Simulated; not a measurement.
# Sb4Br4S4, PBEsol: a self-consistent calculation at fixed positions

Program: an electronic-structure code (development build), plane waves with its own PAW datasets. The cell matches entry 2310798 of the Crystallography Open Database, at 1.021 times its volume per atom.

## Input

Lengths are in Å, energies in eV and positions fractional. Keys for the starting density, mixing and convergence are left out.

```yaml
crystal:
  lattice:
    - [8.31694452, 0.0, 0.0]
    - [0.0, 9.85749236, 0.0]
    - [0.0, 0.0, 3.99736922]
  atoms:
    - { symbol: Sb, position: [0.1205, 0.1326, 0.25] }
    - { symbol: Sb, position: [0.8795, 0.8674, 0.75] }
    - { symbol: Sb, position: [0.6205, 0.3674, 0.25] }
    - { symbol: Sb, position: [0.3795, 0.6326, 0.75] }
    - { symbol: Br, position: [0.5133, 0.8227, 0.25] }
    - { symbol: Br, position: [0.4867, 0.1773, 0.75] }
    - { symbol: Br, position: [0.0133, 0.6773, 0.25] }
    - { symbol: Br, position: [0.9867, 0.3227, 0.75] }
    - { symbol: S, position: [0.8376, 0.0456, 0.25] }
    - { symbol: S, position: [0.1624, 0.9544, 0.75] }
    - { symbol: S, position: [0.3376, 0.4544, 0.25] }
    - { symbol: S, position: [0.6624, 0.5456, 0.75] }
kpoints:
  mp_grid: { grid: [2, 2, 5], shift: [0.5, 0.0, 0.0] }
magnetization:
  spin_polarized: false
scf:
  occupations: { method: gaussian, width: 0.2193 }
  lower_state_search: "off"
hamiltonian:
  pseudopotentials: { kind: paw }
  xc: pbesol
basis:
  ecutwfc: 420
```

## Result

- Free energy: -40123.2929 eV per cell, -3343.6077 eV per atom (its zero depends on the PAW datasets)
- Energy extrapolated to zero smearing: -40123.2929 eV per cell
- Valence electrons: 112
- k-points at the start of the run: 6
- Spin: not polarised

Electrons near each atom are the smooth valence density's integral over a sphere (radii in Å: Sb 1.40, Br 1.40, S 1.32). The spheres may overlap, only waves up to 11 Å⁻¹ are summed, and the values aren't ionic charges.

| Atom | Electrons |
|---|---|
| Sb 1 | 12.88 |
| Sb 2 | 12.88 |
| Sb 3 | 12.88 |
| Sb 4 | 12.88 |
| Br 5 | 6.00 |
| Br 6 | 6.00 |
| Br 7 | 6.00 |
| Br 8 | 6.00 |
| S 9 | 5.25 |
| S 10 | 5.25 |
| S 11 | 5.25 |
| S 12 | 5.25 |

Long-wave Fourier components of the smooth valence density, as its integral over the cell times exp(-iG·r), in electrons:

| h k l | d, Å | Re | Im |
|---|---|---|---|
| 1 1 0 | 6.357 | 25.0 | 0.00 |
| 1 -1 0 | 6.357 | 25.0 | 0.00 |
| 0 2 0 | 4.929 | -2.11 | 0.00 |
| 1 2 0 | 4.240 | -23.8 | 0.00 |
| 1 -2 0 | 4.240 | 23.8 | 0.00 |
| 2 0 0 | 4.159 | 12.8 | 0.00 |
| 2 1 0 | 3.832 | -24.7 | 0.00 |
| 2 -1 0 | 3.832 | 24.7 | 0.00 |
| 0 1 1 | 3.704 | -20.0 | 0.00 |
| 0 1 -1 | 3.704 | 20.0 | 0.00 |
| 1 1 1 | 3.384 | -7.07 | 0.00 |
| 1 1 -1 | 3.384 | 7.07 | 0.00 |
| 1 -1 1 | 3.384 | -7.07 | 0.00 |
| 1 -1 -1 | 3.384 | 7.07 | 0.00 |

This state isn't known to be the ground state.
